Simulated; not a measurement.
# Eu8Cd4, PBE: a self-consistent calculation at fixed positions

Program: an electronic-structure code (development build), plane waves with its own PAW datasets. The cell is a known structure type with other elements put in, then strained and with its atoms displaced. It was generated, and needn't be a real material.

## Input

Lengths are in Å, energies in eV and positions fractional. Keys for the starting density, mixing and convergence are left out.

```yaml
crystal:
  lattice:
    - [7.342926, -0.034282, -0.006456]
    - [-0.025662, 5.482294, -0.059995]
    - [-0.008937, -0.110948, 10.026068]
  atoms:
    - { symbol: Eu, position: [0.13348, 0.249442, 0.061067] }
    - { symbol: Eu, position: [0.290776, 0.790713, 0.563376] }
    - { symbol: Eu, position: [0.635628, 0.285619, 0.415877] }
    - { symbol: Eu, position: [0.789667, 0.75722, 0.955631] }
    - { symbol: Cd, position: [0.203235, 0.340023, 0.346738] }
    - { symbol: Cd, position: [0.249687, 0.800875, 0.895133] }
    - { symbol: Cd, position: [0.704878, 0.295315, 0.114043] }
    - { symbol: Cd, position: [0.770933, 0.767881, 0.630404] }
    - { symbol: Eu, position: [0.073831, 0.287016, 0.688057] }
    - { symbol: Eu, position: [0.478181, 0.804938, 0.223529] }
    - { symbol: Eu, position: [0.518378, 0.330945, 0.836032] }
    - { symbol: Eu, position: [0.024994, 0.764282, 0.277153] }
kpoints:
  mp_grid: { grid: [3, 4, 2], shift: [0.0, 0.5, 0.0] }
magnetization:
  spin_polarized: false
scf:
  occupations: { method: fermi_dirac }
  lower_state_search: "off"
hamiltonian:
  pseudopotentials: { kind: paw }
  xc: pbe
basis:
  ecutwfc: 420
```

## Result

- Free energy: -103096.9381 eV per cell, -8591.4115 eV per atom (its zero depends on the PAW datasets)
- Energy extrapolated to zero smearing: -103093.5033 eV per cell
- Valence electrons: 216
- k-points at the start of the run: 12
- Spin: not polarised

Electrons near each atom are the smooth valence density's integral over a sphere (radii in Å: Eu 1.40, Cd 1.40). The spheres may overlap, only waves up to 11 Å⁻¹ are summed, and the values aren't ionic charges.

| Atom | Electrons |
|---|---|
| Eu 1 | 14.77 |
| Eu 2 | 14.74 |
| Eu 3 | 14.71 |
| Eu 4 | 14.76 |
| Cd 5 | 18.88 |
| Cd 6 | 18.75 |
| Cd 7 | 18.85 |
| Cd 8 | 18.67 |
| Eu 9 | 14.71 |
| Eu 10 | 14.74 |
| Eu 11 | 14.72 |
| Eu 12 | 14.78 |

Long-wave Fourier components of the smooth valence density, as its integral over the cell times exp(-iG·r), in electrons:

| h k l | d, Å | Re | Im |
|---|---|---|---|
| 0 0 1 | 10.024 | 9.36 | -9.07 |
| 1 0 0 | 7.343 | 1.17 | -9.45 |
| 1 0 -1 | 5.929 | -0.07 | 5.55 |
| 1 0 1 | 5.918 | -2.93 | 7.92 |
| 0 1 0 | 5.481 | -9.81 | 3.65 |
| 0 0 2 | 5.012 | -4.69 | 1.00 |
| 0 1 -1 | 4.854 | 20.8 | -8.66 |
| 0 1 1 | 4.765 | -14.8 | -0.03 |
| 1 -1 0 | 4.412 | 0.48 | -7.04 |
| 1 1 0 | 4.373 | 0.68 | -1.31 |
| 1 0 -2 | 4.143 | -29.4 | 21.1 |
| 1 0 2 | 4.136 | 25.3 | -3.67 |
| 1 -1 1 | 4.063 | 2.18 | 4.21 |
| 1 1 -1 | 4.036 | 5.95 | -5.54 |

This state isn't known to be the ground state.
